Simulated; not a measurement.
# Bi2PrBrO4, PBE: a self-consistent calculation at fixed positions

Program: an electronic-structure code (development build), plane waves with its own PAW datasets. The cell matches entry 1526509 of the Crystallography Open Database, at 0.996 times its volume per atom.

## Input

Lengths are in Å, energies in eV and positions fractional. Keys for the starting density, mixing and convergence are left out.

```yaml
crystal:
  lattice:
    - [3.93171, 0.0, 0.0]
    - [0.0, 3.93171, 0.0]
    - [0.0, 0.0, 9.217425]
  atoms:
    - { symbol: Bi, position: [0.5, 0.5, 0.7234] }
    - { symbol: Bi, position: [0.5, 0.5, 0.2766] }
    - { symbol: Pr, position: [0.0, 0.0, 0.0] }
    - { symbol: Br, position: [0.0, 0.0, 0.5] }
    - { symbol: O, position: [0.5, 0.0, 0.84] }
    - { symbol: O, position: [0.0, 0.5, 0.84] }
    - { symbol: O, position: [0.5, 0.0, 0.16] }
    - { symbol: O, position: [0.0, 0.5, 0.16] }
kpoints:
  mp_grid: { grid: [5, 5, 2], shift: [0.0, 0.0, 0.0] }
magnetization:
  spin_polarized: false
scf:
  occupations: { method: fermi_dirac }
  lower_state_search: "off"
hamiltonian:
  pseudopotentials: { kind: paw }
  xc: pbe
basis:
  ecutwfc: 420
```

## Result

- Free energy: -36785.4469 eV per cell, -4598.1809 eV per atom (its zero depends on the PAW datasets)
- Energy extrapolated to zero smearing: -36785.2030 eV per cell
- Valence electrons: 74
- k-points at the start of the run: 12
- Spin: not polarised

Electrons near each atom are the smooth valence density's integral over a sphere (radii in Å: Bi 1.40, Pr 1.40, Br 1.40, O 0.95). The spheres may overlap, only waves up to 11 Å⁻¹ are summed, and the values aren't ionic charges.

| Atom | Electrons |
|---|---|
| Bi 1 | 12.73 |
| Bi 2 | 12.73 |
| Pr 3 | 10.42 |
| Br 4 | 6.06 |
| O 5 | 5.68 |
| O 6 | 5.68 |
| O 7 | 5.68 |
| O 8 | 5.68 |

Long-wave Fourier components of the smooth valence density, as its integral over the cell times exp(-iG·r), in electrons:

| h k l | d, Å | Re | Im |
|---|---|---|---|
| 0 0 1 | 9.217 | 13.2 | 0.00 |
| 0 0 2 | 4.609 | -16.2 | 0.00 |
| 0 1 0 | 3.932 | -7.75 | 0.00 |
| 1 0 0 | 3.932 | -7.75 | 0.00 |
| 0 1 1 | 3.616 | 6.45 | 0.00 |
| 0 1 -1 | 3.616 | 6.45 | 0.00 |
| 1 0 1 | 3.616 | 6.45 | 0.00 |
| 1 0 -1 | 3.616 | 6.45 | 0.00 |
| 0 0 3 | 3.072 | -7.69 | 0.00 |
| 0 1 2 | 2.991 | 23.2 | 0.00 |
| 0 1 -2 | 2.991 | 23.2 | 0.00 |
| 1 0 2 | 2.991 | 23.2 | 0.00 |
| 1 0 -2 | 2.991 | 23.2 | 0.00 |
| 1 1 0 | 2.780 | 4.72 | 0.00 |

This state isn't known to be the ground state.
